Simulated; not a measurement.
# KOsF3, a composed functional: a self-consistent calculation at fixed positions

Program: an electronic-structure code (development build), plane waves with its own PAW datasets. The cell is a known structure type with other elements put in, at an estimated volume. It was generated, and needn't be a real material.

## Input

Lengths are in Å, energies in eV and positions fractional. Keys for the starting density, mixing and convergence are left out.

```yaml
crystal:
  lattice:
    - [3.91990446, 0.0, 0.0]
    - [0.0, 3.91990446, 0.0]
    - [0.0, 0.0, 3.91990446]
  atoms:
    - { symbol: K, position: [0.5, 0.5, 0.5] }
    - { symbol: Os, position: [0.0, 0.0, 0.0] }
    - { symbol: F, position: [0.5, 0.0, 0.0] }
    - { symbol: F, position: [0.0, 0.5, 0.0] }
    - { symbol: F, position: [0.0, 0.0, 0.5] }
kpoints:
  mp_grid: { grid: [5, 5, 5], shift: [0.5, 0.5, 0.5] }
magnetization:
  spin_polarized: false
scf:
  occupations: { method: methfessel_paxton, width: 0.0162 }
  lower_state_search: "off"
hamiltonian:
  pseudopotentials: { kind: paw }
  xc: { exchange: { b88: 0.41, slater: 0.59 }, correlation: lda }
basis:
  ecutwfc: 420
```

## Result

- Free energy: -15212.3883 eV per cell, -3042.4777 eV per atom (its zero depends on the PAW datasets)
- Energy extrapolated to zero smearing: -15212.3883 eV per cell
- Valence electrons: 46
- k-points at the start of the run: 10
- Spin: not polarised

Electrons near each atom are the smooth valence density's integral over a sphere (radii in Å: K 1.40, Os 1.40, F 0.96). The spheres may overlap, only waves up to 11 Å⁻¹ are summed, and the values aren't ionic charges.

| Atom | Electrons |
|---|---|
| K 1 | 7.90 |
| Os 2 | 15.75 |
| F 3 | 6.86 |
| F 4 | 6.86 |
| F 5 | 6.86 |

Long-wave Fourier components of the smooth valence density, as its integral over the cell times exp(-iG·r), in electrons:

| h k l | d, Å | Re | Im |
|---|---|---|---|
| 0 0 1 | 3.920 | 11.2 | 0.00 |
| 0 1 0 | 3.920 | 11.2 | 0.00 |
| 1 0 0 | 3.920 | 11.2 | 0.00 |
| 0 1 1 | 2.772 | 7.90 | 0.00 |
| 0 1 -1 | 2.772 | 7.90 | 0.00 |
| 1 0 1 | 2.772 | 7.90 | 0.00 |
| 1 0 -1 | 2.772 | 7.90 | 0.00 |
| 1 1 0 | 2.772 | 7.90 | 0.00 |
| 1 -1 0 | 2.772 | 7.90 | 0.00 |
| 1 1 1 | 2.263 | -10.6 | 0.00 |
| 1 1 -1 | 2.263 | -10.6 | 0.00 |
| 1 -1 1 | 2.263 | -10.6 | 0.00 |
| 1 -1 -1 | 2.263 | -10.6 | 0.00 |
| 0 0 2 | 1.960 | 19.4 | 0.00 |

This state isn't known to be the ground state.
